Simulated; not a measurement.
# IrSm3N, PBE: a self-consistent calculation at fixed positions

Program: an electronic-structure code (development build), plane waves with its own PAW datasets. The cell is a known structure type with other elements put in, at an estimated volume. It was generated, and needn't be a real material.

## Input

Lengths are in Å, energies in eV and positions fractional. Keys for the starting density, mixing and convergence are left out.

```yaml
crystal:
  lattice:
    - [4.723042, 0.0, 0.0]
    - [0.0, 4.723042, 0.0]
    - [0.0, 0.0, 4.723042]
  atoms:
    - { symbol: Ir, position: [0.0, 0.0, 0.0] }
    - { symbol: Sm, position: [0.0, 0.5, 0.5] }
    - { symbol: Sm, position: [0.5, 0.0, 0.5] }
    - { symbol: Sm, position: [0.5, 0.5, 0.0] }
    - { symbol: "N", position: [0.5, 0.5, 0.5] }
kpoints:
  mp_grid: { grid: [4, 4, 4], shift: [0.0, 0.0, 0.0] }
magnetization:
  spin_polarized: false
scf:
  occupations: { method: cold, width: 0.1877 }
  lower_state_search: "off"
hamiltonian:
  pseudopotentials: { kind: paw }
  xc: pbe
basis:
  ecutwfc: 420
```

## Result

- Free energy: -37042.4824 eV per cell, -7408.4965 eV per atom (its zero depends on the PAW datasets)
- Energy extrapolated to zero smearing: -37042.3356 eV per cell
- Valence electrons: 70
- k-points at the start of the run: 10
- Spin: not polarised

Electrons near each atom are the smooth valence density's integral over a sphere (radii in Å: Ir 1.40, Sm 1.40, N 1.02). The spheres may overlap, only waves up to 11 Å⁻¹ are summed, and the values aren't ionic charges.

| Atom | Electrons |
|---|---|
| Ir 1 | 15.69 |
| Sm 2 | 13.86 |
| Sm 3 | 13.86 |
| Sm 4 | 13.86 |
| N 5 | 4.94 |

Long-wave Fourier components of the smooth valence density, as its integral over the cell times exp(-iG·r), in electrons:

| h k l | d, Å | Re | Im |
|---|---|---|---|
| 0 0 1 | 4.723 | -2.78 | 0.00 |
| 0 1 0 | 4.723 | -2.78 | 0.00 |
| 1 0 0 | 4.723 | -2.78 | 0.00 |
| 0 1 1 | 3.340 | 5.22 | 0.00 |
| 0 1 -1 | 3.340 | 5.22 | 0.00 |
| 1 0 1 | 3.340 | 5.22 | 0.00 |
| 1 0 -1 | 3.340 | 5.22 | 0.00 |
| 1 1 0 | 3.340 | 5.22 | 0.00 |
| 1 -1 0 | 3.340 | 5.22 | 0.00 |
| 1 1 1 | 2.727 | 29.2 | 0.00 |
| 1 1 -1 | 2.727 | 29.2 | 0.00 |
| 1 -1 1 | 2.727 | 29.2 | 0.00 |
| 1 -1 -1 | 2.727 | 29.2 | 0.00 |
| 0 0 2 | 2.361 | 29.8 | 0.00 |

This state isn't known to be the ground state.
